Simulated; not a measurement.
# Se2Cu3Cl2O6, a composed functional: a self-consistent calculation at fixed positions

Program: an electronic-structure code (development build), plane waves with its own PAW datasets. The cell is strained, with displaced atoms. It was generated, and needn't be a real material.

## Input

Lengths are in Å, energies in eV and positions fractional. Keys for the starting density, mixing and convergence are left out.

```yaml
crystal:
  lattice:
    - [4.554175, 3.110742, 0.037423]
    - [4.476316, -2.998854, 0.057898]
    - [2.57523, 0.056277, -7.273939]
  atoms:
    - { symbol: Se, position: [0.854094, 0.813771, 0.749516] }
    - { symbol: Se, position: [0.170067, 0.130329, 0.266615] }
    - { symbol: Cu, position: [0.993062, 0.001222, 0.98449] }
    - { symbol: Cu, position: [0.457825, 0.422237, 0.829397] }
    - { symbol: Cu, position: [0.570669, 0.570273, 0.180549] }
    - { symbol: Cl, position: [0.321517, 0.255226, 0.626613] }
    - { symbol: Cl, position: [0.740386, 0.715777, 0.336116] }
    - { symbol: O, position: [0.722781, 0.128102, 0.824874] }
    - { symbol: O, position: [0.865646, 0.275033, 0.149206] }
    - { symbol: O, position: [0.303398, 0.840453, 0.145598] }
    - { symbol: O, position: [0.116481, 0.73138, 0.851058] }
    - { symbol: O, position: [0.320172, 0.358845, 0.134006] }
    - { symbol: O, position: [0.615781, 0.657149, 0.879133] }
kpoints:
  mp_grid: { grid: [4, 4, 3], shift: [0.0, 0.0, 0.0] }
magnetization:
  spin_polarized: false
scf:
  occupations: { method: tetrahedron }
  lower_state_search: "off"
hamiltonian:
  pseudopotentials: { kind: paw }
  xc: { exchange: { slater: 0.41, b88: 0.59 }, correlation: pbe }
basis:
  ecutwfc: 420
```

## Result

- Free energy: -36085.8822 eV per cell, -2775.8371 eV per atom (its zero depends on the PAW datasets)
- Valence electrons: 139
- k-points at the start of the run: 26
- Spin: not polarised

Electrons near each atom are the smooth valence density's integral over a sphere (radii in Å: Se 1.40, Cu 1.40, Cl 1.28, O 0.95). The spheres may overlap, only waves up to 11 Å⁻¹ are summed, and the values aren't ionic charges.

| Atom | Electrons |
|---|---|
| Se 1 | 16.42 |
| Se 2 | 15.84 |
| Cu 3 | 18.95 |
| Cu 4 | 19.30 |
| Cu 5 | 19.78 |
| Cl 6 | 6.13 |
| Cl 7 | 6.21 |
| O 8 | 5.81 |
| O 9 | 5.63 |
| O 10 | 5.75 |
| O 11 | 5.80 |
| O 12 | 5.68 |
| O 13 | 5.68 |

Long-wave Fourier components of the smooth valence density, as its integral over the cell times exp(-iG·r), in electrons:

| h k l | d, Å | Re | Im |
|---|---|---|---|
| 0 0 1 | 7.301 | 45.6 | 0.65 |
| 1 0 0 | 5.020 | -4.33 | 2.36 |
| 0 1 0 | 4.919 | -1.59 | 2.52 |
| 1 0 1 | 4.576 | -9.84 | 3.64 |
| 0 1 1 | 4.471 | -6.34 | 3.68 |
| 1 1 1 | 4.351 | -16.3 | 2.24 |
| 1 1 0 | 4.271 | 28.5 | -1.05 |
| 1 0 -1 | 3.803 | 13.5 | 0.86 |
| 0 1 -1 | 3.775 | 8.33 | 1.27 |
| 0 0 2 | 3.650 | -36.0 | 5.20 |
| 1 1 2 | 3.364 | -7.64 | 6.47 |
| 1 0 2 | 3.273 | 12.6 | -0.18 |
| 1 1 -1 | 3.256 | 80.7 | -2.21 |
| 0 1 2 | 3.223 | 12.9 | 1.02 |

This state isn't known to be the ground state.
